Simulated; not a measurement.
# Ta2O9SrBa3, PBE: a self-consistent calculation at fixed positions

Program: an electronic-structure code (development build), plane waves with its own PAW datasets. The cell matches entry 4124646 of the Crystallography Open Database, at 1.032 times its volume per atom.

## Input

Lengths are in Å, energies in eV and positions fractional. Keys for the starting density, mixing and convergence are left out.

```yaml
crystal:
  lattice:
    - [3.006789, 5.207911, 0.0]
    - [-3.006789, 5.207911, 0.0]
    - [0.0, 0.0, 7.549821]
  atoms:
    - { symbol: Ta, position: [0.3333, 0.3334, 0.1667] }
    - { symbol: Ta, position: [0.6667, 0.6666, 0.8333] }
    - { symbol: O, position: [0.1667, 0.6666, 0.3333] }
    - { symbol: O, position: [0.1667, 0.1667, 0.3333] }
    - { symbol: O, position: [0.6666, 0.1667, 0.3333] }
    - { symbol: O, position: [0.8333, 0.3334, 0.6667] }
    - { symbol: O, position: [0.3334, 0.8333, 0.6667] }
    - { symbol: O, position: [0.8333, 0.8333, 0.6667] }
    - { symbol: Sr, position: [0.0, 0.0, 0.5] }
    - { symbol: Ba, position: [0.0, 0.0, 0.0] }
    - { symbol: O, position: [0.5, 0.5, 0.0] }
    - { symbol: O, position: [0.0, 0.5, 0.0] }
    - { symbol: O, position: [0.5, 0.0, 0.0] }
    - { symbol: Ba, position: [0.3333, 0.3334, 0.6667] }
    - { symbol: Ba, position: [0.6667, 0.6666, 0.3333] }
kpoints:
  mp_grid: { grid: [4, 4, 3], shift: [0.0, 0.0, 0.5] }
magnetization:
  spin_polarized: false
scf:
  occupations: { method: methfessel_paxton, width: 0.0236 }
  lower_state_search: "off"
hamiltonian:
  pseudopotentials: { kind: paw }
  xc: pbe
basis:
  ecutwfc: 420
```

## Result

- Free energy: -46381.6461 eV per cell, -3092.1097 eV per atom (its zero depends on the PAW datasets)
- Energy extrapolated to zero smearing: -46381.6461 eV per cell
- Valence electrons: 120
- k-points at the start of the run: 17
- Spin: not polarised

Electrons near each atom are the smooth valence density's integral over a sphere (radii in Å: Ta 1.40, O 0.95, Sr 1.40, Ba 1.40). The spheres may overlap, only waves up to 11 Å⁻¹ are summed, and the values aren't ionic charges.

| Atom | Electrons |
|---|---|
| Ta 1 | 11.07 |
| Ta 2 | 11.07 |
| O 3 | 5.64 |
| O 4 | 5.64 |
| O 5 | 5.64 |
| O 6 | 5.64 |
| O 7 | 5.64 |
| O 8 | 5.64 |
| Sr 9 | 8.91 |
| Ba 10 | 7.34 |
| O 11 | 5.66 |
| O 12 | 5.66 |
| O 13 | 5.66 |
| Ba 14 | 7.33 |
| Ba 15 | 7.33 |

Long-wave Fourier components of the smooth valence density, as its integral over the cell times exp(-iG·r), in electrons:

| h k l | d, Å | Re | Im |
|---|---|---|---|
| 0 0 1 | 7.550 | 2.42 | 0.00 |
| 0 1 0 | 5.208 | -2.24 | 0.00 |
| 1 1 0 | 5.208 | -2.22 | 0.00 |
| 1 0 0 | 5.208 | -2.22 | 0.00 |
| 0 1 1 | 4.287 | -23.3 | 0.00 |
| 0 1 -1 | 4.287 | 2.16 | 0.00 |
| 1 1 1 | 4.287 | 2.16 | 0.00 |
| 1 1 -1 | 4.287 | -23.3 | 0.00 |
| 1 0 1 | 4.287 | -23.3 | 0.00 |
| 1 0 -1 | 4.287 | 2.16 | 0.00 |
| 0 0 2 | 3.775 | -2.25 | 0.00 |
| 0 1 2 | 3.056 | -1.48 | 0.00 |
| 0 1 -2 | 3.056 | 14.7 | 0.00 |
| 1 0 2 | 3.056 | -1.50 | 0.00 |

This state isn't known to be the ground state.
